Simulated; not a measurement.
# Ni5Sm, r2SCAN +U: a self-consistent calculation at fixed positions

Program: an electronic-structure code (development build), plane waves with its own PAW datasets. The cell matches entry 1538093 of the Crystallography Open Database, at 1.012 times its volume per atom.

## Input

Lengths are in Å, energies in eV and positions fractional. Keys for the starting density, mixing and convergence are left out.

```yaml
crystal:
  lattice:
    - [4.94386691, 0.0, 0.0]
    - [-2.47193346, 4.28151526, 0.0]
    - [0.0, 0.0, 3.99003394]
  atoms:
    - { symbol: Ni, position: [0.3333, 0.6667, 0.0], spin: 2.0 }
    - { symbol: Ni, position: [0.6666, 0.3333, 0.0], spin: 2.0 }
    - { symbol: Sm, position: [0.0, 0.0, 0.0], spin: 5.0 }
    - { symbol: Ni, position: [0.5, 0.0, 0.5], spin: 2.0 }
    - { symbol: Ni, position: [0.5, 0.5, 0.5], spin: 2.0 }
    - { symbol: Ni, position: [0.0, 0.5, 0.5], spin: 2.0 }
kpoints:
  mp_grid: { grid: [4, 4, 5], shift: [0.0, 0.0, 0.0] }
magnetization:
  spin_polarized: true
scf:
  occupations: { method: fermi_dirac }
hamiltonian:
  pseudopotentials: { kind: paw }
  xc: r2scan
  hubbard:
    projectors: all-electron-ortho-atomic
    sites:
      - { species: Ni, l: d, u_eff: 6.26 }
      - { species: Sm, l: f, u_eff: 3.77 }
basis:
  ecutwfc: 500
```

## Result

- Free energy: -37474.5994 eV per cell, -6245.7666 eV per atom (its zero depends on the PAW datasets)
- Energy extrapolated to zero smearing: -37474.5404 eV per cell
- Valence electrons: 106
- k-points at the start of the run: 42 (the crystal's symmetry wasn't imposed)
- Spin: collinear
- Total spin moment of the cell: about 5.5 μB

Electrons near each atom are the smooth valence density's integral over a sphere (radii in Å: Ni 1.38, Sm 1.40). The spheres may overlap, only waves up to 11 Å⁻¹ are summed, and the values aren't ionic charges. The spin moments are the program's own, from other spheres that don't overlap.

| Atom | Electrons | Spin moment, μB |
|---|---|---|
| Ni 1 | 17.89 | -0.92 |
| Ni 2 | 17.88 | 1.00 |
| Sm 3 | 13.87 | 5.63 |
| Ni 4 | 17.83 | -0.92 |
| Ni 5 | 17.82 | 0.99 |
| Ni 6 | 17.83 | -0.92 |

Long-wave Fourier components of the smooth valence density, as its integral over the cell times exp(-iG·r), in electrons:

| h k l | d, Å | Re | Im |
|---|---|---|---|
| 0 1 0 | 4.282 | -19.7 | 0.01 |
| 1 -1 0 | 4.282 | -19.7 | -0.01 |
| 1 0 0 | 4.282 | -19.7 | -0.01 |
| 0 0 1 | 3.990 | -4.26 | 0.00 |
| 0 1 1 | 2.919 | 8.52 | 0.01 |
| 0 1 -1 | 2.919 | 8.52 | 0.01 |
| 1 -1 1 | 2.919 | 8.52 | 0.00 |
| 1 -1 -1 | 2.919 | 8.52 | 0.00 |
| 1 0 1 | 2.919 | 8.52 | -0.01 |
| 1 0 -1 | 2.919 | 8.51 | -0.01 |
| 1 -2 0 | 2.472 | 19.3 | 0.01 |
| 1 1 0 | 2.472 | 19.3 | 0.01 |
| 2 -1 0 | 2.472 | 19.3 | 0.02 |
| 0 2 0 | 2.141 | 27.8 | 0.00 |

A later search on this cell and these settings reached a lower state, so the state above isn't the ground state. An open f shell has many self-consistent states, and a run often ends in a higher one.
